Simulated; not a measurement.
# Se8Ga2Hf3Na, a composed functional: a self-consistent calculation at fixed positions

Program: an electronic-structure code (development build), plane waves with its own PAW datasets. The cell is a known structure type with other elements put in, at an estimated volume. It was generated, and needn't be a real material.

## Input

Lengths are in Å, energies in eV and positions fractional. Keys for the starting density, mixing and convergence are left out.

```yaml
crystal:
  lattice:
    - [7.874203, 0.0, 0.0]
    - [-3.937101, 6.81926, 0.0]
    - [0.0, 0.0, 6.346297]
  atoms:
    - { symbol: Se, position: [0.33333, 0.66667, 0.76685] }
    - { symbol: Se, position: [0.66667, 0.33333, 0.23315] }
    - { symbol: Se, position: [0.65026, 0.82513, 0.23565] }
    - { symbol: Se, position: [0.17487, 0.82513, 0.23565] }
    - { symbol: Se, position: [0.17487, 0.34974, 0.23565] }
    - { symbol: Se, position: [0.82513, 0.65026, 0.76435] }
    - { symbol: Se, position: [0.82513, 0.17487, 0.76435] }
    - { symbol: Se, position: [0.34974, 0.17487, 0.76435] }
    - { symbol: Ga, position: [0.33333, 0.66667, 0.39265] }
    - { symbol: Ga, position: [0.66667, 0.33333, 0.60735] }
    - { symbol: Hf, position: [0.5, 0.0, 0.0] }
    - { symbol: Hf, position: [0.0, 0.5, 0.0] }
    - { symbol: Hf, position: [0.5, 0.5, 0.0] }
    - { symbol: Na, position: [0.0, 0.0, 0.5] }
kpoints:
  mp_grid: { grid: [3, 3, 3], shift: [0.0, 0.0, 0.5] }
magnetization:
  spin_polarized: false
scf:
  occupations: { method: fermi_dirac }
  lower_state_search: "off"
hamiltonian:
  pseudopotentials: { kind: paw }
  xc: { exchange: slater, correlation: pbe }
total_charge: 1
basis:
  ecutwfc: 420
```

## Result

- Free energy: -97762.8253 eV per cell, -6983.0589 eV per atom (its zero depends on the PAW datasets)
- Energy extrapolated to zero smearing: -97762.7453 eV per cell
- Valence electrons: 240
- k-points at the start of the run: 7
- Spin: not polarised

Electrons near each atom are the smooth valence density's integral over a sphere (radii in Å: Se 1.40, Ga 1.40, Hf 1.40, Na 1.40). The spheres may overlap, only waves up to 11 Å⁻¹ are summed, and the values aren't ionic charges.

| Atom | Electrons |
|---|---|
| Se 1 | 15.10 |
| Se 2 | 15.10 |
| Se 3 | 15.07 |
| Se 4 | 15.07 |
| Se 5 | 15.07 |
| Se 6 | 15.07 |
| Se 7 | 15.07 |
| Se 8 | 15.07 |
| Ga 9 | 12.25 |
| Ga 10 | 12.25 |
| Hf 11 | 23.91 |
| Hf 12 | 23.91 |
| Hf 13 | 23.91 |
| Na 14 | 8.27 |

Long-wave Fourier components of the smooth valence density, as its integral over the cell times exp(-iG·r), in electrons:

| h k l | d, Å | Re | Im |
|---|---|---|---|
| 1 0 0 | 6.819 | -32.4 | 0.00 |
| 1 -1 0 | 6.819 | -32.4 | 0.00 |
| 0 1 0 | 6.819 | -32.4 | 0.00 |
| 0 0 1 | 6.346 | 54.3 | 0.00 |
| 0 1 1 | 4.646 | -6.64 | 0.00 |
| 0 1 -1 | 4.646 | -35.8 | 0.00 |
| 1 0 1 | 4.646 | -35.8 | 0.00 |
| 1 0 -1 | 4.646 | -6.64 | 0.00 |
| 1 -1 1 | 4.646 | -6.64 | 0.00 |
| 1 -1 -1 | 4.646 | -35.8 | 0.00 |
| 2 -1 0 | 3.937 | 8.13 | 0.00 |
| 1 1 0 | 3.937 | 8.13 | 0.00 |
| 1 -2 0 | 3.937 | 8.13 | 0.00 |
| 2 0 0 | 3.410 | 6.82 | 0.00 |

This state isn't known to be the ground state.
